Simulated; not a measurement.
# SnPd2Tb, r2SCAN +U: a self-consistent calculation at fixed positions

Program: an electronic-structure code (development build), plane waves with its own PAW datasets. The cell matches entry 1523488 of the Crystallography Open Database, at 1.014 times its volume per atom.

## Input

Lengths are in Å, energies in eV and positions fractional. Keys for the starting density, mixing and convergence are left out.

```yaml
crystal:
  lattice:
    - [0.0, 3.38403162, 3.38403162]
    - [3.38403162, 0.0, 3.38403162]
    - [3.38403162, 3.38403162, 0.0]
  atoms:
    - { symbol: Sn, position: [0.0, 0.0, 0.0] }
    - { symbol: Pd, position: [0.25, 0.25, 0.25], spin: 1.0 }
    - { symbol: Pd, position: [0.75, 0.75, 0.75], spin: 1.0 }
    - { symbol: Tb, position: [0.5, 0.5, 0.5], spin: 6.0 }
kpoints:
  mp_grid: { grid: [5, 5, 5], shift: [0.0, 0.0, 0.0] }
magnetization:
  spin_polarized: true
scf:
  occupations: { method: fermi_dirac }
hamiltonian:
  pseudopotentials: { kind: paw }
  xc: r2scan
  hubbard:
    projectors: all-electron-ortho-atomic
    sites: [{ species: Tb, l: f, u_eff: 5.82 }]
basis:
  ecutwfc: 500
```

## Result

- Free energy: -29970.3199 eV per cell, -7492.5800 eV per atom (its zero depends on the PAW datasets)
- Energy extrapolated to zero smearing: -29970.2860 eV per cell
- Valence electrons: 69
- k-points at the start of the run: 63 (the crystal's symmetry wasn't imposed)
- Spin: collinear
- Total spin moment of the cell: about 6.2 μB

Electrons near each atom are the smooth valence density's integral over a sphere (radii in Å: Sn 1.40, Pd 1.40, Tb 1.40). The spheres may overlap, only waves up to 11 Å⁻¹ are summed, and the values aren't ionic charges. The spin moments are the program's own, from other spheres that don't overlap.

| Atom | Electrons | Spin moment, μB |
|---|---|---|
| Sn 1 | 12.31 | -0.01 |
| Pd 2 | 17.35 | 0.00 |
| Pd 3 | 17.35 | 0.00 |
| Tb 4 | 16.78 | 6.10 |

Eigenvalues of the Hubbard occupation matrices (spin up; spin down):

- Tb 4 4f: 1.00 1.00 1.00 1.00 1.00 1.00 1.00; 0.00 0.00 0.00 0.01 0.01 0.01 1.00

Long-wave Fourier components of the smooth valence density, as its integral over the cell times exp(-iG·r), in electrons:

| h k l | d, Å | Re | Im |
|---|---|---|---|
| 0 0 1 | 3.908 | -3.75 | 0.00 |
| 0 1 0 | 3.908 | -3.75 | 0.00 |
| 1 0 0 | 3.908 | -3.75 | 0.00 |
| 1 1 1 | 3.908 | -3.75 | 0.00 |
| 0 1 1 | 3.384 | -4.04 | 0.00 |
| 1 0 1 | 3.384 | -4.04 | 0.00 |
| 1 1 0 | 3.384 | -4.04 | 0.00 |
| 0 1 -1 | 2.393 | 34.6 | 0.00 |
| 1 0 -1 | 2.393 | 34.6 | 0.00 |
| 1 1 2 | 2.393 | 34.6 | 0.00 |
| 1 2 1 | 2.393 | 34.6 | 0.00 |
| 1 -1 0 | 2.393 | 34.6 | 0.00 |
| 2 1 1 | 2.393 | 34.6 | 0.00 |
| 0 1 2 | 2.041 | -2.44 | 0.00 |

This state isn't known to be the ground state. An open f shell has many self-consistent states, and a run often ends in a higher one.
